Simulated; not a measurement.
# C4O4, PBE0: a self-consistent calculation at fixed positions

Program: an electronic-structure code (development build), plane waves with its own PAW datasets. The cell matches entry 1010305 of the Crystallography Open Database, at 1.000 times its volume per atom.

## Input

Lengths are in Å, energies in eV and positions fractional. Keys for the starting density, mixing and convergence are left out.

```yaml
crystal:
  lattice:
    - [5.63, 0.0, 0.0]
    - [0.0, 5.63, 0.0]
    - [0.0, 0.0, 5.63]
  atoms:
    - { symbol: C, position: [0.958, 0.958, 0.958] }
    - { symbol: C, position: [0.542, 0.042, 0.458] }
    - { symbol: C, position: [0.458, 0.542, 0.042] }
    - { symbol: C, position: [0.042, 0.458, 0.542] }
    - { symbol: O, position: [0.067, 0.067, 0.067] }
    - { symbol: O, position: [0.433, 0.933, 0.567] }
    - { symbol: O, position: [0.567, 0.433, 0.933] }
    - { symbol: O, position: [0.933, 0.567, 0.433] }
kpoints:
  mp_grid: { grid: [2, 2, 2], shift: [0, 0, 0] }
magnetization:
  spin_polarized: false
scf:
  occupations: { method: fermi_dirac, width: 0.1339 }
hamiltonian:
  pseudopotentials: { kind: paw }
  xc: pbe0
basis:
  ecutwfc: 420
```

## Result

The hybrid ran on the mesh above. Its free energy and density were then corrected to a 3×3×3 mesh, by adding the change that a PBE run showed between the two meshes.

- Free energy: -3264.9302 eV per cell, -408.1163 eV per atom (its zero depends on the PAW datasets)
- Valence electrons: 40
- k-points at the start of the run: 4
- Spin: not polarised

Electrons near each atom are the smooth valence density's integral over a sphere (radii in Å: C 1.06, O 0.95). The spheres may overlap, only waves up to 11 Å⁻¹ are summed, and the values aren't ionic charges.

| Atom | Electrons |
|---|---|
| C 1 | 5.14 |
| C 2 | 5.14 |
| C 3 | 5.14 |
| C 4 | 5.14 |
| O 5 | 6.16 |
| O 6 | 6.16 |
| O 7 | 6.16 |
| O 8 | 6.16 |

Long-wave Fourier components of the smooth valence density, as its integral over the cell times exp(-iG·r), in electrons:

| h k l | d, Å | Re | Im |
|---|---|---|---|
| 0 1 1 | 3.981 | 0.00 | -4.47 |
| 0 1 -1 | 3.981 | 0.00 | -4.47 |
| 1 0 1 | 3.981 | 0.00 | -4.47 |
| 1 0 -1 | 3.981 | 0.00 | 4.47 |
| 1 1 0 | 3.981 | 0.00 | -4.47 |
| 1 -1 0 | 3.981 | 0.00 | -4.47 |
| 1 1 1 | 3.251 | 22.2 | 0.91 |
| 1 1 -1 | 3.251 | 22.2 | -0.91 |
| 1 -1 1 | 3.251 | 22.2 | -0.91 |
| 1 -1 -1 | 3.251 | 22.2 | 0.91 |
| 0 0 2 | 2.815 | 17.9 | 0.00 |
| 0 2 0 | 2.815 | 17.9 | 0.00 |
| 2 0 0 | 2.815 | 17.9 | 0.00 |
| 0 1 2 | 2.518 | 0.00 | -6.80 |

This state isn't known to be the ground state.
